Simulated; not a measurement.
# Cs2Ag2Sc2S6, PBE: a self-consistent calculation at fixed positions

Program: an electronic-structure code (development build), plane waves with its own PAW datasets. The cell is a known structure type with other elements put in, then strained and with its atoms displaced. It was generated, and needn't be a real material.

## Input

Lengths are in Å, energies in eV and positions fractional. Keys for the starting density, mixing and convergence are left out.

```yaml
crystal:
  lattice:
    - [4.097605, -0.051231, 0.032895]
    - [2.137117, -7.239102, 0.003182]
    - [-0.084494, -0.019766, -10.86385]
  atoms:
    - { symbol: Cs, position: [0.703941, 0.547, 0.747446] }
    - { symbol: Cs, position: [0.329628, 0.478393, 0.24247] }
    - { symbol: Ag, position: [0.467658, 0.12797, 0.748342] }
    - { symbol: Ag, position: [0.483775, 0.934592, 0.238189] }
    - { symbol: Sc, position: [0.956471, 0.035123, 0.003266] }
    - { symbol: Sc, position: [0.023131, 0.004809, 0.492985] }
    - { symbol: S, position: [0.049838, 0.861991, 0.746158] }
    - { symbol: S, position: [0.929693, 0.119944, 0.234433] }
    - { symbol: S, position: [0.344597, 0.287551, 0.963368] }
    - { symbol: S, position: [0.597653, 0.753273, 0.44174] }
    - { symbol: S, position: [0.673171, 0.697919, 0.036603] }
    - { symbol: S, position: [0.366294, 0.252954, 0.541367] }
kpoints:
  mp_grid: { grid: [5, 3, 2], shift: [0.5, 0.0, 0.5] }
magnetization:
  spin_polarized: false
scf:
  occupations: { method: fermi_dirac, width: 0.0717 }
  lower_state_search: "off"
hamiltonian:
  pseudopotentials: { kind: paw }
  xc: pbe
basis:
  ecutwfc: 420
```

## Result

- Free energy: -36216.7702 eV per cell, -3018.0642 eV per atom (its zero depends on the PAW datasets)
- Energy extrapolated to zero smearing: -36216.6775 eV per cell
- Valence electrons: 114
- k-points at the start of the run: 15
- Spin: not polarised

Electrons near each atom are the smooth valence density's integral over a sphere (radii in Å: Cs 1.40, Ag 1.40, Sc 1.40, S 1.32). The spheres may overlap, only waves up to 11 Å⁻¹ are summed, and the values aren't ionic charges.

| Atom | Electrons |
|---|---|
| Cs 1 | 6.73 |
| Cs 2 | 6.72 |
| Ag 3 | 18.01 |
| Ag 4 | 18.13 |
| Sc 5 | 9.22 |
| Sc 6 | 9.24 |
| S 7 | 5.17 |
| S 8 | 5.40 |
| S 9 | 5.19 |
| S 10 | 5.21 |
| S 11 | 5.06 |
| S 12 | 5.25 |

Long-wave Fourier components of the smooth valence density, as its integral over the cell times exp(-iG·r), in electrons:

| h k l | d, Å | Re | Im |
|---|---|---|---|
| 0 0 1 | 10.863 | 2.11 | -1.13 |
| 0 1 0 | 7.212 | 37.4 | -6.56 |
| 0 1 1 | 6.019 | 12.3 | -5.97 |
| 0 1 -1 | 5.997 | -16.0 | 2.87 |
| 0 0 2 | 5.431 | -20.8 | -3.52 |
| 0 1 2 | 4.347 | -7.76 | -0.55 |
| 0 1 -2 | 4.330 | -5.53 | 3.00 |
| 1 1 0 | 3.966 | -12.0 | 0.28 |
| 1 0 0 | 3.915 | -20.5 | -3.17 |
| 1 1 -1 | 3.743 | 12.1 | 3.25 |
| 1 1 1 | 3.709 | -13.3 | -0.06 |
| 1 0 -1 | 3.702 | 1.56 | 2.68 |
| 1 0 1 | 3.664 | -0.47 | 4.80 |
| 0 0 3 | 3.621 | -2.58 | -2.61 |

This state isn't known to be the ground state.
